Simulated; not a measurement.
# Fe2C2O6, PBE +U: a self-consistent calculation at fixed positions

Program: an electronic-structure code (development build), plane waves with its own PAW datasets. The cell matches entry 2104757 of the Crystallography Open Database, at 1.018 times its volume per atom.

## Input

Lengths are in Å, energies in eV and positions fractional. Keys for the starting density, mixing and convergence are left out.

```yaml
crystal:
  lattice:
    - [2.35758651, 1.36114559, 5.15905853]
    - [-2.35758651, 1.36114559, 5.15905853]
    - [0.0, -2.72230125, 5.15905853]
  atoms:
    - { symbol: Fe, position: [0.0, 0.0, 0.0], spin: 4.0 }
    - { symbol: Fe, position: [0.5, 0.5, 0.5], spin: -4.0 }
    - { symbol: C, position: [0.25, 0.25, 0.25] }
    - { symbol: C, position: [0.75, 0.75, 0.75] }
    - { symbol: O, position: [0.52427, 0.97573, 0.25] }
    - { symbol: O, position: [0.25, 0.52427, 0.97573] }
    - { symbol: O, position: [0.97573, 0.25, 0.52427] }
    - { symbol: O, position: [0.47573, 0.02427, 0.75] }
    - { symbol: O, position: [0.75, 0.47573, 0.02427] }
    - { symbol: O, position: [0.02427, 0.75, 0.47573] }
kpoints:
  mp_grid: { grid: [5, 5, 5], shift: [0.0, 0.0, 0.0] }
magnetization:
  spin_polarized: true
scf:
  occupations: { method: fermi_dirac }
hamiltonian:
  pseudopotentials: { kind: paw }
  xc: pbe
  hubbard:
    projectors: all-electron-ortho-atomic
    sites: [{ species: Fe, l: d, u: 7.58, j: 0.98 }]
basis:
  ecutwfc: 420
```

## Result

- Free energy: -12862.5494 eV per cell, -1286.2549 eV per atom (its zero depends on the PAW datasets)
- Energy extrapolated to zero smearing: -12862.5494 eV per cell
- Valence electrons: 76
- k-points at the start of the run: 63 (the crystal's symmetry wasn't imposed)
- Spin: collinear
- Total spin moment of the cell: about 0.0 μB

Electrons near each atom are the smooth valence density's integral over a sphere (radii in Å: Fe 1.40, C 1.06, O 0.95). The spheres may overlap, only waves up to 11 Å⁻¹ are summed, and the values aren't ionic charges. The spin moments are the program's own, from other spheres that don't overlap.

| Atom | Electrons | Spin moment, μB |
|---|---|---|
| Fe 1 | 15.19 | 3.52 |
| Fe 2 | 15.19 | -3.52 |
| C 3 | 5.88 | 0.00 |
| C 4 | 5.88 | 0.00 |
| O 5 | 5.98 | 0.00 |
| O 6 | 5.98 | 0.00 |
| O 7 | 5.98 | 0.00 |
| O 8 | 5.98 | 0.00 |
| O 9 | 5.98 | 0.00 |
| O 10 | 5.98 | 0.00 |

Long-wave Fourier components of the smooth valence density, as its integral over the cell times exp(-iG·r), in electrons:

| h k l | d, Å | Re | Im |
|---|---|---|---|
| 0 1 1 | 3.611 | 12.9 | 0.00 |
| 1 0 1 | 3.611 | 13.0 | 0.00 |
| 1 1 0 | 3.611 | 13.0 | 0.00 |
| 1 2 1 | 2.809 | 31.3 | 0.00 |
| 2 1 1 | 2.809 | 31.5 | 0.00 |
| 1 1 2 | 2.809 | 31.3 | 0.00 |
| 2 2 2 | 2.579 | -6.69 | 0.00 |
| 2 1 2 | 2.467 | 0.13 | 0.00 |
| 2 2 1 | 2.467 | -0.13 | 0.00 |
| 1 -1 0 | 2.358 | 12.9 | 0.00 |
| 0 1 -1 | 2.358 | 12.9 | 0.00 |
| 1 0 -1 | 2.358 | 12.9 | 0.00 |
| 0 2 1 | 2.144 | 15.1 | 0.00 |
| 2 0 1 | 2.144 | -15.0 | 0.00 |

This state isn't known to be the ground state.
